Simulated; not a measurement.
# C2H6, a composed functional: a self-consistent calculation at fixed positions

Program: an electronic-structure code (development build), plane waves with its own PAW datasets. The system is an isolated atom, molecule or cluster in a periodic box.

## Input

Lengths are in Å, energies in eV and positions fractional. Keys for the starting density, mixing and convergence are left out.

```yaml
crystal:
  lattice:
    - [13.145797, 0.0, 0.0]
    - [0.0, 12.75607, 0.0]
    - [0.0, 0.0, 13.416527]
  atoms:
    - { symbol: C, position: [0.520310335, 0.476429254, 0.5496551] }
    - { symbol: C, position: [0.481311922, 0.516050024, 0.455519818] }
    - { symbol: H, position: [0.52838306, 0.536795892, 0.604838814] }
    - { symbol: H, position: [0.596700699, 0.441095161, 0.539137965] }
    - { symbol: H, position: [0.474699269, 0.415621022, 0.577885521] }
    - { symbol: H, position: [0.403299301, 0.539603897, 0.464691104] }
    - { symbol: H, position: [0.484377834, 0.459072019, 0.395161186] }
    - { symbol: H, position: [0.524375411, 0.584378978, 0.429909091] }
kpoints:
  mp_grid: { grid: [1, 1, 1], shift: [0, 0, 0] }
magnetization:
  spin_polarized: false
scf:
  occupations: { method: fermi_dirac }
hamiltonian:
  pseudopotentials: { kind: paw }
  xc:
    exchange: pbe
    correlation: pbe
    exx: { coeff: 0.256, omega: 0.124 }
basis:
  ecutwfc: 420
```

## Result

- Free energy: -599.1192 eV per cell, -74.8899 eV per atom (its zero depends on the PAW datasets)
- Valence electrons: 14
- k-points at the start of the run: 1
- Spin: not polarised

Electrons near each atom are the smooth valence density's integral over a sphere (radii in Å: C 1.06, H 0.66). The spheres may overlap, only waves up to 11 Å⁻¹ are summed, and the values aren't ionic charges.

| Atom | Electrons |
|---|---|
| C 1 | 4.79 |
| C 2 | 4.76 |
| H 3 | 0.90 |
| H 4 | 0.86 |
| H 5 | 0.94 |
| H 6 | 0.90 |
| H 7 | 0.89 |
| H 8 | 0.88 |

Long-wave Fourier components of the smooth valence density, as its integral over the cell times exp(-iG·r), in electrons:

| h k l | d, Å | Re | Im |
|---|---|---|---|
| 0 0 1 | 13.416 | -12.7 | 0.18 |
| 1 0 0 | 13.146 | -13.2 | 0.11 |
| 0 1 0 | 12.756 | -13.1 | -0.32 |
| 1 0 1 | 9.390 | 11.3 | -0.26 |
| 1 0 -1 | 9.390 | 12.5 | 0.08 |
| 0 1 1 | 9.245 | 12.5 | 0.12 |
| 0 1 -1 | 9.245 | 11.3 | 0.44 |
| 1 1 0 | 9.155 | 12.6 | 0.20 |
| 1 -1 0 | 9.155 | 12.2 | -0.38 |
| 1 1 1 | 7.562 | -11.4 | -0.02 |
| 1 1 -1 | 7.562 | -11.5 | -0.35 |
| 1 -1 1 | 7.562 | -9.88 | 0.45 |
| 1 -1 -1 | 7.562 | -12.0 | 0.19 |
| 0 0 2 | 6.708 | 9.16 | -0.28 |

This state isn't known to be the ground state.
